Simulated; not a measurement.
# Cl8Li6Co, r2SCAN: a self-consistent calculation at fixed positions

Program: an electronic-structure code (development build), plane waves with its own PAW datasets. The cell is strained, with displaced atoms. It was generated, and needn't be a real material.

## Input

Lengths are in Å, energies in eV and positions fractional. Keys for the starting density, mixing and convergence are left out.

```yaml
crystal:
  lattice:
    - [-0.044366, 5.237065, 4.862483]
    - [5.139322, 0.060166, 4.757952]
    - [5.247968, 5.241179, -0.04848]
  atoms:
    - { symbol: Cl, position: [0.767673, 0.217592, 0.254665] }
    - { symbol: Cl, position: [0.243077, 0.756933, 0.231603] }
    - { symbol: Cl, position: [0.249854, 0.749051, 0.761013] }
    - { symbol: Cl, position: [0.747646, 0.232881, 0.778694] }
    - { symbol: Cl, position: [0.243858, 0.227485, 0.753323] }
    - { symbol: Cl, position: [0.784031, 0.722082, 0.255491] }
    - { symbol: Cl, position: [0.245854, 0.222381, 0.282403] }
    - { symbol: Cl, position: [0.754852, 0.763317, 0.728283] }
    - { symbol: Li, position: [0.496812, 0.002599, 0.969801] }
    - { symbol: Li, position: [0.481506, 0.99634, 0.522916] }
    - { symbol: Li, position: [0.007698, 0.490358, 0.495119] }
    - { symbol: Li, position: [0.996875, 0.522826, 0.994577] }
    - { symbol: Li, position: [0.524899, 0.497322, 0.987881] }
    - { symbol: Li, position: [0.00718, 0.012042, 0.488622] }
    - { symbol: Co, position: [0.017274, 0.989233, 0.983284] }
kpoints:
  mp_grid: { grid: [3, 3, 3], shift: [0.0, 0.5, 0.5] }
magnetization:
  spin_polarized: false
scf:
  occupations: { method: fermi_dirac, width: 0.0292 }
  lower_state_search: "off"
hamiltonian:
  pseudopotentials: { kind: paw }
  xc: r2scan
basis:
  ecutwfc: 500
```

## Result

- Free energy: -15056.3090 eV per cell, -1003.7539 eV per atom (its zero depends on the PAW datasets)
- Energy extrapolated to zero smearing: -15056.2942 eV per cell
- Valence electrons: 91
- k-points at the start of the run: 14
- Spin: not polarised

Electrons near each atom are the smooth valence density's integral over a sphere (radii in Å: Cl 1.28, Li 1.40, Co 1.39). The spheres may overlap, only waves up to 11 Å⁻¹ are summed, and the values aren't ionic charges.

| Atom | Electrons |
|---|---|
| Cl 1 | 6.26 |
| Cl 2 | 6.28 |
| Cl 3 | 6.30 |
| Cl 4 | 6.28 |
| Cl 5 | 6.31 |
| Cl 6 | 6.26 |
| Cl 7 | 6.31 |
| Cl 8 | 6.30 |
| Li 9 | 2.75 |
| Li 10 | 2.86 |
| Li 11 | 2.77 |
| Li 12 | 2.70 |
| Li 13 | 2.66 |
| Li 14 | 2.91 |
| Co 15 | 16.36 |

Long-wave Fourier components of the smooth valence density, as its integral over the cell times exp(-iG·r), in electrons:

| h k l | d, Å | Re | Im |
|---|---|---|---|
| 0 0 1 | 5.923 | 15.2 | 2.33 |
| 1 0 0 | 5.922 | 18.0 | -1.93 |
| 1 1 1 | 5.846 | 18.7 | 0.91 |
| 0 1 0 | 5.756 | 18.7 | 1.21 |
| 0 1 1 | 5.214 | 10.1 | 4.30 |
| 1 0 1 | 5.208 | 10.4 | -2.35 |
| 1 1 0 | 4.833 | 10.4 | -1.32 |
| 1 1 2 | 3.708 | 9.74 | 2.28 |
| 1 -1 0 | 3.662 | 9.26 | -4.23 |
| 1 0 -1 | 3.599 | 9.19 | 0.24 |
| 2 1 1 | 3.563 | 9.94 | -0.16 |
| 0 1 -1 | 3.522 | 9.44 | -0.58 |
| 1 2 1 | 3.491 | 9.69 | -0.50 |
| 0 1 2 | 3.156 | 14.4 | 3.33 |

This state isn't known to be the ground state.
